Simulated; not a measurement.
# P2Tl2O8, r2SCAN: a self-consistent calculation at fixed positions

Program: an electronic-structure code (development build), plane waves with its own PAW datasets. The cell is a slab in vacuum. It was generated, and needn't be a real material.

## Input

Lengths are in Å, energies in eV and positions fractional. Keys for the starting density, mixing and convergence are left out.

```yaml
crystal:
  lattice:
    - [4.734747, 0.0, 0.0]
    - [-1.769367, -4.343955, 0.0]
    - [0.0, 0.0, 16.079891]
  atoms:
    - { symbol: P, position: [0.636574, 0.358679, 0.388098] }
    - { symbol: P, position: [0.344643, 0.640947, 0.174671] }
    - { symbol: Tl, position: [0.998545, 0.996116, 0.066482] }
    - { symbol: Tl, position: [0.998676, 0.99831, 0.281464] }
    - { symbol: O, position: [0.760407, 0.703255, 0.386356] }
    - { symbol: O, position: [0.235385, 0.291937, 0.175791] }
    - { symbol: O, position: [0.69528, 0.764742, 0.175787] }
    - { symbol: O, position: [0.283044, 0.224605, 0.38847] }
    - { symbol: O, position: [0.755195, 0.2446, 0.040196] }
    - { symbol: O, position: [0.24262, 0.747976, 0.253018] }
    - { symbol: O, position: [0.241765, 0.75074, 0.098816] }
    - { symbol: O, position: [0.74539, 0.238648, 0.311999] }
kpoints:
  mp_grid: { grid: [4, 4, 1], shift: [0.5, 0.5, 0.0] }
magnetization:
  spin_polarized: false
scf:
  occupations: { method: fermi_dirac, width: 0.0452 }
  lower_state_search: "off"
hamiltonian:
  pseudopotentials: { kind: paw }
  xc: r2scan
basis:
  ecutwfc: 500
```

## Result

- Free energy: -28977.3424 eV per cell, -2414.7785 eV per atom (its zero depends on the PAW datasets)
- Energy extrapolated to zero smearing: -28977.3126 eV per cell
- Valence electrons: 84
- k-points at the start of the run: 8
- Spin: not polarised

Electrons near each atom are the smooth valence density's integral over a sphere (radii in Å: P 1.39, Tl 1.40, O 0.95). The spheres may overlap, only waves up to 11 Å⁻¹ are summed, and the values aren't ionic charges.

| Atom | Electrons |
|---|---|
| P 1 | 8.42 |
| P 2 | 10.41 |
| Tl 3 | 11.50 |
| Tl 4 | 11.59 |
| O 5 | 5.90 |
| O 6 | 5.99 |
| O 7 | 5.97 |
| O 8 | 5.84 |
| O 9 | 5.47 |
| O 10 | 6.03 |
| O 11 | 6.03 |
| O 12 | 5.95 |

Long-wave Fourier components of the smooth valence density, as its integral over the cell times exp(-iG·r), in electrons:

| h k l | d, Å | Re | Im |
|---|---|---|---|
| 0 0 1 | 16.080 | 12.2 | -59.6 |
| 0 0 2 | 8.040 | -12.7 | -5.30 |
| 0 0 3 | 5.360 | 10.0 | -12.6 |
| 1 0 0 | 4.385 | 13.5 | -0.23 |
| 0 1 0 | 4.344 | 13.8 | 0.36 |
| 1 0 1 | 4.231 | 4.62 | -12.2 |
| 1 0 -1 | 4.231 | 10.3 | 5.25 |
| 0 1 1 | 4.194 | 10.0 | -5.22 |
| 0 1 -1 | 4.194 | 4.08 | 12.7 |
| 0 0 4 | 4.020 | -6.82 | -11.6 |
| 1 -1 0 | 3.910 | 14.4 | 0.26 |
| 1 0 2 | 3.850 | -10.1 | 2.14 |
| 1 0 -2 | 3.850 | 8.39 | 9.32 |
| 0 1 2 | 3.822 | 8.15 | -8.92 |

This state isn't known to be the ground state.
